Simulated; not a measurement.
# Ni4Sc4Sn4, PBE: a self-consistent calculation at fixed positions

Program: an electronic-structure code (development build), plane waves with its own PAW datasets. The cell is a known structure type with other elements put in, then strained and with its atoms displaced. It was generated, and needn't be a real material.

## Input

Lengths are in Å, energies in eV and positions fractional. Keys for the starting density, mixing and convergence are left out.

```yaml
crystal:
  lattice:
    - [6.860102, -0.004375, 0.009749]
    - [-0.002737, 4.314298, 0.017301]
    - [0.010486, 0.029741, 7.368766]
  atoms:
    - { symbol: Ni, position: [0.212339, 0.225663, 0.100881] }
    - { symbol: Ni, position: [0.294494, 0.73043, 0.604889] }
    - { symbol: Ni, position: [0.69572, 0.264173, 0.416082] }
    - { symbol: Ni, position: [0.793482, 0.741581, 0.898017] }
    - { symbol: Sc, position: [0.014137, 0.249445, 0.697143] }
    - { symbol: Sc, position: [0.511892, 0.71627, 0.180587] }
    - { symbol: Sc, position: [0.498257, 0.243648, 0.786097] }
    - { symbol: Sc, position: [0.008219, 0.76082, 0.258877] }
    - { symbol: Sn, position: [0.286345, 0.283313, 0.408817] }
    - { symbol: Sn, position: [0.178732, 0.767904, 0.924384] }
    - { symbol: Sn, position: [0.78989, 0.251779, 0.078086] }
    - { symbol: Sn, position: [0.685281, 0.767045, 0.569617] }
kpoints:
  mp_grid: { grid: [3, 4, 3], shift: [0.0, 0.0, 0.5] }
magnetization:
  spin_polarized: false
scf:
  occupations: { method: methfessel_paxton, width: 0.0175 }
  lower_state_search: "off"
hamiltonian:
  pseudopotentials: { kind: paw }
  xc: pbe
basis:
  ecutwfc: 420
```

## Result

- Free energy: -56005.1470 eV per cell, -4667.0956 eV per atom (its zero depends on the PAW datasets)
- Energy extrapolated to zero smearing: -56005.1470 eV per cell
- Valence electrons: 172
- k-points at the start of the run: 19
- Spin: not polarised

Electrons near each atom are the smooth valence density's integral over a sphere (radii in Å: Ni 1.38, Sc 1.40, Sn 1.40). The spheres may overlap, only waves up to 11 Å⁻¹ are summed, and the values aren't ionic charges.

| Atom | Electrons |
|---|---|
| Ni 1 | 17.90 |
| Ni 2 | 17.77 |
| Ni 3 | 17.79 |
| Ni 4 | 17.78 |
| Sc 5 | 9.50 |
| Sc 6 | 9.50 |
| Sc 7 | 9.50 |
| Sc 8 | 9.59 |
| Sn 9 | 12.59 |
| Sn 10 | 12.67 |
| Sn 11 | 12.60 |
| Sn 12 | 12.59 |

Long-wave Fourier components of the smooth valence density, as its integral over the cell times exp(-iG·r), in electrons:

| h k l | d, Å | Re | Im |
|---|---|---|---|
| 0 0 1 | 7.369 | 2.11 | 0.45 |
| 1 0 0 | 6.860 | -1.09 | -1.06 |
| 1 0 1 | 5.028 | 17.8 | -0.45 |
| 1 0 -1 | 5.014 | 19.8 | 0.27 |
| 0 1 0 | 4.314 | -2.57 | 0.01 |
| 0 1 1 | 3.736 | -19.4 | 4.95 |
| 0 1 -1 | 3.710 | 28.9 | 2.89 |
| 0 0 2 | 3.684 | 16.2 | -6.44 |
| 1 -1 0 | 3.654 | 4.86 | -2.57 |
| 1 1 0 | 3.650 | 2.19 | 0.95 |
| 2 0 0 | 3.430 | -49.2 | -8.79 |
| 1 1 1 | 3.282 | -15.8 | -3.70 |
| 1 -1 -1 | 3.281 | 18.2 | -4.47 |
| 1 -1 1 | 3.267 | 13.4 | -12.9 |

This state isn't known to be the ground state.
